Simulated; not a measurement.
# Mn2Te2Ca2, r2SCAN: a self-consistent calculation at fixed positions

Program: an electronic-structure code (development build), plane waves with its own PAW datasets. The cell is a known structure type with other elements put in, at an estimated volume. It was generated, and needn't be a real material.

## Input

Lengths are in Å, energies in eV and positions fractional. Keys for the starting density, mixing and convergence are left out.

```yaml
crystal:
  lattice:
    - [4.974286, 0.0, 0.0]
    - [0.0, 4.974286, 0.0]
    - [0.0, 0.0, 7.209973]
  atoms:
    - { symbol: Mn, position: [0.0, 0.0, 0.0] }
    - { symbol: Mn, position: [0.5, 0.5, 0.0] }
    - { symbol: Te, position: [0.0, 0.5, 0.758] }
    - { symbol: Te, position: [0.5, 0.0, 0.242] }
    - { symbol: Ca, position: [0.0, 0.0, 0.5] }
    - { symbol: Ca, position: [0.5, 0.5, 0.5] }
kpoints:
  mp_grid: { grid: [4, 4, 3], shift: [0.5, 0.5, 0.0] }
magnetization:
  spin_polarized: false
scf:
  occupations: { method: fermi_dirac }
  lower_state_search: "off"
hamiltonian:
  pseudopotentials: { kind: paw }
  xc: r2scan
basis:
  ecutwfc: 500
```

## Result

- Free energy: -25435.8166 eV per cell, -4239.3028 eV per atom (its zero depends on the PAW datasets)
- Energy extrapolated to zero smearing: -25435.5352 eV per cell
- Valence electrons: 82
- k-points at the start of the run: 6
- Spin: not polarised

Electrons near each atom are the smooth valence density's integral over a sphere (radii in Å: Mn 1.40, Te 1.40, Ca 1.40). The spheres may overlap, only waves up to 11 Å⁻¹ are summed, and the values aren't ionic charges.

| Atom | Electrons |
|---|---|
| Mn 1 | 13.87 |
| Mn 2 | 13.87 |
| Te 3 | 14.15 |
| Te 4 | 14.15 |
| Ca 5 | 8.47 |
| Ca 6 | 8.47 |

Long-wave Fourier components of the smooth valence density, as its integral over the cell times exp(-iG·r), in electrons:

| h k l | d, Å | Re | Im |
|---|---|---|---|
| 0 0 1 | 7.210 | 12.0 | 0.00 |
| 0 1 1 | 4.094 | 0.00 | -23.4 |
| 0 1 -1 | 4.094 | 0.00 | 23.4 |
| 1 0 1 | 4.094 | 0.00 | 23.4 |
| 1 0 -1 | 4.094 | 0.00 | -23.4 |
| 0 0 2 | 3.605 | 14.0 | 0.00 |
| 1 1 0 | 3.517 | 13.9 | 0.00 |
| 1 -1 0 | 3.517 | 13.9 | 0.00 |
| 1 1 1 | 3.161 | 8.84 | 0.00 |
| 1 1 -1 | 3.161 | 8.84 | 0.00 |
| 1 -1 1 | 3.161 | 8.84 | 0.00 |
| 1 -1 -1 | 3.161 | 8.84 | 0.00 |
| 0 1 2 | 2.919 | 0.00 | -1.56 |
| 0 1 -2 | 2.919 | 0.00 | 1.56 |

This state isn't known to be the ground state.
